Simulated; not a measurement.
# K2Eu2S4, LDA +U: a self-consistent calculation at fixed positions

Program: an electronic-structure code (development build), plane waves with its own PAW datasets. The cell is a known structure type with other elements put in, at an estimated volume. It was generated, and needn't be a real material.

## Input

Lengths are in Å, energies in eV and positions fractional. Keys for the starting density, mixing and convergence are left out.

```yaml
crystal:
  lattice:
    - [4.157987, 0.0, 0.0]
    - [-2.078993, 3.600924, 0.0]
    - [-4.157986, 2.400616, 15.124358]
  atoms:
    - { symbol: K, position: [0.0, 0.0, 0.0] }
    - { symbol: K, position: [0.0, 0.0, 0.5] }
    - { symbol: Eu, position: [0.5, 0.5, 0.25], spin: 7.0 }
    - { symbol: Eu, position: [0.5, 0.5, 0.75], spin: 7.0 }
    - { symbol: S, position: [0.2343, 0.7657, 0.35145] }
    - { symbol: S, position: [0.2343, 0.7657, 0.85145] }
    - { symbol: S, position: [0.7657, 0.2343, 0.14855] }
    - { symbol: S, position: [0.7657, 0.2343, 0.64855] }
kpoints:
  mp_grid: { grid: [5, 5, 2], shift: [0.5, 0.5, 0.0] }
magnetization:
  spin_polarized: true
scf:
  occupations: { method: fermi_dirac }
hamiltonian:
  pseudopotentials: { kind: paw }
  xc: lda
  hubbard:
    projectors: all-electron-ortho-atomic
    sites: [{ species: Eu, l: f, u_eff: 4.25 }]
    double_counting: amf
basis:
  ecutwfc: 420
```

## Result

- Free energy: -23618.5848 eV per cell, -2952.3231 eV per atom (its zero depends on the PAW datasets)
- Energy extrapolated to zero smearing: -23618.5791 eV per cell
- Valence electrons: 76
- k-points at the start of the run: 26 (the crystal's symmetry wasn't imposed)
- Spin: collinear, with every site's spin moment under 0.01 μB

Electrons near each atom are the smooth valence density's integral over a sphere (radii in Å: K 1.40, Eu 1.40, S 1.32). The spheres may overlap, only waves up to 11 Å⁻¹ are summed, and the values aren't ionic charges.

| Atom | Electrons |
|---|---|
| K 1 | 7.82 |
| K 2 | 7.82 |
| Eu 3 | 14.59 |
| Eu 4 | 14.59 |
| S 5 | 5.29 |
| S 6 | 5.29 |
| S 7 | 5.29 |
| S 8 | 5.29 |

Long-wave Fourier components of the smooth valence density, as its integral over the cell times exp(-iG·r), in electrons:

| h k l | d, Å | Re | Im |
|---|---|---|---|
| 0 0 2 | 7.562 | -20.6 | 0.00 |
| 0 0 4 | 3.781 | 22.4 | 0.00 |
| 0 1 0 | 3.556 | -8.78 | 0.00 |
| 1 0 0 | 3.556 | -8.78 | 0.00 |
| 1 -1 -2 | 3.556 | -8.78 | 0.00 |
| 0 1 2 | 3.432 | 19.6 | 0.00 |
| 1 0 -2 | 3.432 | 19.6 | 0.00 |
| 1 -1 0 | 3.432 | 19.6 | 0.00 |
| 0 1 -2 | 3.040 | 39.6 | 0.00 |
| 1 0 2 | 3.040 | 39.6 | 0.00 |
| 1 -1 -4 | 3.040 | 39.6 | 0.00 |
| 0 1 4 | 2.821 | -3.97 | 0.00 |
| 1 0 -4 | 2.821 | -4.00 | 0.00 |
| 1 -1 2 | 2.821 | -4.00 | 0.00 |

This state isn't known to be the ground state.
